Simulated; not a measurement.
# ReO6SeHg2, LDA: a self-consistent calculation at fixed positions

Program: an electronic-structure code (development build), plane waves with its own PAW datasets. The cell is a known structure type with other elements put in, at an estimated volume. It was generated, and needn't be a real material.

## Input

Lengths are in Å, energies in eV and positions fractional. Keys for the starting density, mixing and convergence are left out.

```yaml
crystal:
  lattice:
    - [0.0, 3.944269, 3.944269]
    - [3.944269, 0.0, 3.944269]
    - [3.944269, 3.944269, 0.0]
  atoms:
    - { symbol: Re, position: [0.0, 0.0, 0.0] }
    - { symbol: O, position: [0.75, 0.25, 0.25] }
    - { symbol: O, position: [0.25, 0.75, 0.25] }
    - { symbol: O, position: [0.25, 0.75, 0.75] }
    - { symbol: O, position: [0.75, 0.25, 0.75] }
    - { symbol: O, position: [0.25, 0.25, 0.75] }
    - { symbol: O, position: [0.75, 0.75, 0.25] }
    - { symbol: Se, position: [0.5, 0.5, 0.5] }
    - { symbol: Hg, position: [0.25, 0.25, 0.25] }
    - { symbol: Hg, position: [0.75, 0.75, 0.75] }
kpoints:
  mp_grid: { grid: [4, 4, 4], shift: [0.0, 0.0, 0.0] }
magnetization:
  spin_polarized: true
  magnetic_field: -19.22
scf:
  occupations: { method: cold, width: 0.0152 }
hamiltonian:
  pseudopotentials: { kind: paw }
  xc: lda
basis:
  ecutwfc: 420
```

## Result

- Free energy: -46357.2519 eV per cell, -4635.7252 eV per atom (its zero depends on the PAW datasets)
- Energy extrapolated to zero smearing: -46357.2517 eV per cell
- Valence electrons: 107
- k-points at the start of the run: 8
- Spin: collinear
- Total spin moment of the cell: about -0.2 μB

Electrons near each atom are the smooth valence density's integral over a sphere (radii in Å: Re 1.40, O 0.95, Se 1.40, Hg 1.40). The spheres may overlap, only waves up to 11 Å⁻¹ are summed, and the values aren't ionic charges. The spin moments are the program's own, from other spheres that don't overlap.

| Atom | Electrons | Spin moment, μB |
|---|---|---|
| Re 1 | 14.19 | -0.10 |
| O 2 | 5.63 | -0.01 |
| O 3 | 5.63 | -0.01 |
| O 4 | 5.63 | -0.01 |
| O 5 | 5.63 | -0.01 |
| O 6 | 5.63 | -0.01 |
| O 7 | 5.63 | -0.01 |
| Se 8 | 15.59 | 0.00 |
| Hg 9 | 18.41 | -0.01 |
| Hg 10 | 18.41 | -0.01 |

Long-wave Fourier components of the smooth valence density, as its integral over the cell times exp(-iG·r), in electrons:

| h k l | d, Å | Re | Im |
|---|---|---|---|
| 0 0 1 | 4.554 | -1.88 | 0.00 |
| 0 1 0 | 4.554 | -1.88 | 0.00 |
| 1 0 0 | 4.554 | -1.88 | 0.00 |
| 1 1 1 | 4.554 | -1.88 | 0.00 |
| 0 1 1 | 3.944 | 2.31 | 0.00 |
| 1 0 1 | 3.944 | 2.31 | 0.00 |
| 1 1 0 | 3.944 | 2.31 | 0.00 |
| 1 2 1 | 2.789 | 32.5 | 0.00 |
| 2 1 1 | 2.789 | 32.5 | 0.00 |
| 0 1 -1 | 2.789 | 32.5 | 0.00 |
| 1 0 -1 | 2.789 | 32.5 | 0.00 |
| 1 1 2 | 2.789 | 32.5 | 0.00 |
| 1 -1 0 | 2.789 | 32.5 | 0.00 |
| 0 1 2 | 2.378 | -3.00 | 0.00 |

This state isn't known to be the ground state.
